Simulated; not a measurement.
# Pt4La4Ge4, a composed functional: a self-consistent calculation at fixed positions

Program: an electronic-structure code (development build), plane waves with its own PAW datasets. The cell is a known structure type with other elements put in, then strained and with its atoms displaced. It was generated, and needn't be a real material.

## Input

Lengths are in Å, energies in eV and positions fractional. Keys for the starting density, mixing and convergence are left out.

```yaml
crystal:
  lattice:
    - [7.141937, 0.030477, -0.068603]
    - [0.018789, 4.529245, 0.013748]
    - [-0.073051, 0.023745, 7.704608]
  atoms:
    - { symbol: Pt, position: [0.720202, 0.271902, 0.597235] }
    - { symbol: Pt, position: [0.793453, 0.74884, 0.099062] }
    - { symbol: Pt, position: [0.203601, 0.263762, 0.915279] }
    - { symbol: Pt, position: [0.298818, 0.761146, 0.434643] }
    - { symbol: La, position: [0.484431, 0.241279, 0.203368] }
    - { symbol: La, position: [0.029817, 0.757742, 0.690963] }
    - { symbol: La, position: [0.998023, 0.254843, 0.313179] }
    - { symbol: La, position: [0.51419, 0.746603, 0.793163] }
    - { symbol: Ge, position: [0.825023, 0.255502, 0.915983] }
    - { symbol: Ge, position: [0.677362, 0.776499, 0.398881] }
    - { symbol: Ge, position: [0.313474, 0.278055, 0.580825] }
    - { symbol: Ge, position: [0.175947, 0.752746, 0.091413] }
kpoints:
  mp_grid: { grid: [3, 4, 3], shift: [0.0, 0.0, 0.5] }
magnetization:
  spin_polarized: false
scf:
  occupations: { method: fermi_dirac }
  lower_state_search: "off"
hamiltonian:
  pseudopotentials: { kind: paw }
  xc: { exchange: r2scan, correlation: pbe }
basis:
  ecutwfc: 500
```

## Result

- Free energy: -92417.3041 eV per cell, -7701.4420 eV per atom (its zero depends on the PAW datasets)
- Energy extrapolated to zero smearing: -92417.1632 eV per cell
- Valence electrons: 172
- k-points at the start of the run: 19
- Spin: not polarised

Electrons near each atom are the smooth valence density's integral over a sphere (radii in Å: Pt 1.40, La 1.40, Ge 1.40). The spheres may overlap, only waves up to 11 Å⁻¹ are summed, and the values aren't ionic charges.

| Atom | Electrons |
|---|---|
| Pt 1 | 17.10 |
| Pt 2 | 17.12 |
| Pt 3 | 17.11 |
| Pt 4 | 17.22 |
| La 5 | 8.28 |
| La 6 | 8.34 |
| La 7 | 8.32 |
| La 8 | 8.25 |
| Ge 9 | 13.09 |
| Ge 10 | 13.19 |
| Ge 11 | 13.26 |
| Ge 12 | 13.09 |

Long-wave Fourier components of the smooth valence density, as its integral over the cell times exp(-iG·r), in electrons:

| h k l | d, Å | Re | Im |
|---|---|---|---|
| 0 0 1 | 7.703 | -2.50 | -0.13 |
| 1 0 0 | 7.141 | 2.02 | -1.41 |
| 1 0 -1 | 5.288 | 19.4 | 1.44 |
| 1 0 1 | 5.188 | 23.8 | 2.71 |
| 0 1 0 | 4.529 | -2.28 | 0.18 |
| 0 1 1 | 3.915 | 28.5 | -5.80 |
| 0 1 -1 | 3.894 | -29.2 | 2.81 |
| 0 0 2 | 3.852 | 25.2 | -3.08 |
| 1 1 0 | 3.839 | -0.48 | -1.36 |
| 1 -1 0 | 3.810 | -0.59 | 3.64 |
| 2 0 0 | 3.570 | -49.6 | -0.22 |
| 1 1 -1 | 3.443 | -11.4 | -4.79 |
| 1 -1 -1 | 3.436 | 10.0 | 1.25 |
| 1 1 1 | 3.429 | -7.69 | 7.21 |

This state isn't known to be the ground state.
